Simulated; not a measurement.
# Sn4, a composed functional: a self-consistent calculation at fixed positions

Program: an electronic-structure code (development build), plane waves with its own PAW datasets. The cell is disordered. It was generated, and needn't be a real material.

## Input

Lengths are in Å, energies in eV and positions fractional. Keys for the starting density, mixing and convergence are left out.

```yaml
crystal:
  lattice:
    - [4.301197, -0.058632, -0.033381]
    - [0.818176, 4.182696, 0.476728]
    - [0.455367, -0.036578, 3.973421]
  atoms:
    - { symbol: Sn, position: [0.574088, 0.238855, 0.069897] }
    - { symbol: Sn, position: [0.986937, 0.116401, 0.538897] }
    - { symbol: Sn, position: [0.98829, 0.675008, 0.06875] }
    - { symbol: Sn, position: [0.491725, 0.657463, 0.524304] }
kpoints:
  mp_grid: { grid: [4, 4, 5], shift: [0.0, 0.5, 0.5] }
magnetization:
  spin_polarized: false
scf:
  occupations: { method: fermi_dirac, width: 0.0421 }
  lower_state_search: "off"
hamiltonian:
  pseudopotentials: { kind: paw }
  xc: { exchange: { rpbe: 0.12, rpw86: 0.88 }, correlation: lda }
basis:
  ecutwfc: 420
```

## Result

- Free energy: -24490.5740 eV per cell, -6122.6435 eV per atom (its zero depends on the PAW datasets)
- Energy extrapolated to zero smearing: -24490.5689 eV per cell
- Valence electrons: 56
- k-points at the start of the run: 40
- Spin: not polarised

Electrons near each atom are the smooth valence density's integral over a sphere (radii in Å: Sn 1.40). The spheres may overlap, only waves up to 11 Å⁻¹ are summed, and the values aren't ionic charges.

| Atom | Electrons |
|---|---|
| Sn 1 | 12.88 |
| Sn 2 | 12.84 |
| Sn 3 | 12.82 |
| Sn 4 | 12.83 |

Long-wave Fourier components of the smooth valence density, as its integral over the cell times exp(-iG·r), in electrons:

| h k l | d, Å | Re | Im |
|---|---|---|---|
| 1 0 0 | 4.218 | 1.05 | 5.73 |
| 0 1 0 | 4.197 | -1.96 | 0.62 |
| 0 0 1 | 3.954 | -1.47 | -4.50 |
| 1 1 0 | 3.257 | 11.0 | 3.22 |
| 0 1 1 | 3.045 | -4.53 | -0.13 |
| 1 0 1 | 3.018 | 2.69 | 4.10 |
| 1 0 -1 | 2.768 | -0.71 | 3.00 |
| 1 -1 0 | 2.756 | 2.24 | -1.47 |
| 0 1 -1 | 2.736 | -3.86 | -3.99 |
| 1 1 1 | 2.722 | -3.45 | 25.0 |
| 1 1 -1 | 2.348 | -16.0 | 17.0 |
| 1 -1 -1 | 2.275 | -5.67 | -23.4 |
| 1 -1 1 | 2.247 | -18.4 | -15.5 |
| 2 0 0 | 2.109 | 19.9 | -2.16 |

This state isn't known to be the ground state.
